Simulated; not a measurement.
# B2Lu, PBE: a self-consistent calculation at fixed positions

Program: an electronic-structure code (development build), plane waves with its own PAW datasets. The cell is strained, with displaced atoms. It was generated, and needn't be a real material.

## Input

Lengths are in Å, energies in eV and positions fractional. Keys for the starting density, mixing and convergence are left out.

```yaml
crystal:
  lattice:
    - [3.239461, -0.018944, 0.042541]
    - [-1.636137, 2.868682, -0.008928]
    - [0.048597, 0.01628, 3.684417]
  atoms:
    - { symbol: B, position: [0.334059, 0.68767, 0.495983] }
    - { symbol: B, position: [0.664547, 0.335342, 0.490815] }
    - { symbol: Lu, position: [0.997986, 0.98465, 0.000725] }
kpoints:
  mp_grid: { grid: [6, 6, 5], shift: [0.5, 0.5, 0.5] }
magnetization:
  spin_polarized: false
scf:
  occupations: { method: fermi_dirac }
  lower_state_search: "off"
hamiltonian:
  pseudopotentials: { kind: paw }
  xc: pbe
basis:
  ecutwfc: 420
```

## Result

- Free energy: -15046.2201 eV per cell, -5015.4067 eV per atom (its zero depends on the PAW datasets)
- Energy extrapolated to zero smearing: -15046.2037 eV per cell
- Valence electrons: 31
- k-points at the start of the run: 90
- Spin: not polarised

Electrons near each atom are the smooth valence density's integral over a sphere (radii in Å: B 1.15, Lu 1.40). The spheres may overlap, only waves up to 11 Å⁻¹ are summed, and the values aren't ionic charges.

| Atom | Electrons |
|---|---|
| B 1 | 3.02 |
| B 2 | 3.01 |
| Lu 3 | 23.19 |

Long-wave Fourier components of the smooth valence density, as the integral over the cell of the density times exp(-iG·r), in electrons:

| h k l | d, Å | Re | Im |
|---|---|---|---|
| 0 0 1 | 3.683 | 15.5 | -0.25 |
| 0 1 0 | 2.859 | 15.4 | 1.70 |
| 1 -1 0 | 2.832 | 15.1 | -1.51 |
| 1 0 0 | 2.804 | 15.2 | 0.20 |
| 0 1 1 | 2.268 | 14.7 | 1.27 |
| 1 -1 1 | 2.266 | 14.9 | -1.13 |
| 1 0 1 | 2.261 | 14.9 | 0.16 |
| 0 1 -1 | 2.249 | 14.6 | 1.32 |
| 1 -1 -1 | 2.225 | 14.6 | -1.06 |
| 1 0 -1 | 2.202 | 14.4 | 0.21 |
| 0 0 2 | 1.842 | 12.0 | -0.05 |
| 1 -2 0 | 1.651 | 9.99 | -1.73 |
| 1 1 0 | 1.634 | 9.91 | 1.04 |
| 2 -1 0 | 1.619 | 9.80 | -0.67 |

This state isn't known to be the ground state.
